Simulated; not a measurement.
# Ni4B4, r2SCAN: a self-consistent calculation at fixed positions

Program: an electronic-structure code (development build), plane waves with its own PAW datasets. The cell is a crystal's, with a point defect. It was generated, and needn't be a real material.

## Input

Lengths are in Å, energies in eV and positions fractional. Keys for the starting density, mixing and convergence are left out.

```yaml
crystal:
  lattice:
    - [-2.359419, 2.363755, 4.824023]
    - [2.342674, -2.345154, 4.806351]
    - [2.386213, 2.389621, 0.000464]
  atoms:
    - { symbol: Ni, position: [0.117832, 0.124772, 0.506041] }
    - { symbol: B, position: [0.123638, 0.626638, 0.996379] }
    - { symbol: B, position: [0.635638, 0.127825, 0.002418] }
    - { symbol: B, position: [0.623957, 0.618604, 0.506085] }
    - { symbol: B, position: [0.991339, 0.006192, 0.016109] }
    - { symbol: Ni, position: [0.001406, 0.503895, 0.497814] }
    - { symbol: Ni, position: [0.500552, 0.993143, 0.505432] }
    - { symbol: Ni, position: [0.499425, 0.504239, 0.007693] }
kpoints:
  mp_grid: { grid: [4, 4, 5], shift: [0.5, 0.5, 0.5] }
magnetization:
  spin_polarized: false
scf:
  occupations: { method: fermi_dirac }
  lower_state_search: "off"
hamiltonian:
  pseudopotentials: { kind: paw }
  xc: r2scan
basis:
  ecutwfc: 500
```

## Result

- Free energy: -23999.1927 eV per cell, -2999.8991 eV per atom (its zero depends on the PAW datasets)
- Energy extrapolated to zero smearing: -23999.1213 eV per cell
- Valence electrons: 84
- k-points at the start of the run: 40
- Spin: not polarised

Electrons near each atom are the smooth valence density's integral over a sphere (radii in Å: Ni 1.38, B 1.15). The spheres may overlap, only waves up to 11 Å⁻¹ are summed, and the values aren't ionic charges.

| Atom | Electrons |
|---|---|
| Ni 1 | 17.96 |
| B 2 | 2.61 |
| B 3 | 2.59 |
| B 4 | 2.67 |
| B 5 | 2.57 |
| Ni 6 | 17.89 |
| Ni 7 | 17.78 |
| Ni 8 | 17.75 |

Long-wave Fourier components of the smooth valence density, as the integral over the cell of the density times exp(-iG·r), in electrons:

| h k l | d, Å | Re | Im |
|---|---|---|---|
| 1 0 0 | 5.488 | -3.48 | -9.27 |
| 0 1 0 | 5.461 | -4.16 | -8.51 |
| 1 1 0 | 4.815 | -12.7 | -14.2 |
| 0 0 1 | 3.377 | -25.5 | 0.06 |
| 1 -1 0 | 3.327 | 0.04 | 1.64 |
| 2 1 0 | 2.897 | -19.9 | -7.84 |
| 1 2 0 | 2.885 | -20.1 | -10.3 |
| 1 0 1 | 2.878 | -20.6 | 8.51 |
| 1 0 -1 | 2.874 | -21.3 | 8.01 |
| 0 1 -1 | 2.874 | -20.8 | 6.49 |
| 0 1 1 | 2.871 | -20.3 | 9.36 |
| 1 1 1 | 2.765 | 40.0 | 15.2 |
| 1 1 -1 | 2.764 | 39.0 | 17.1 |
| 2 0 0 | 2.744 | 41.0 | -16.3 |

This state isn't known to be the ground state. Spin polarisation was switched off, and a magnetic state may lie much lower.
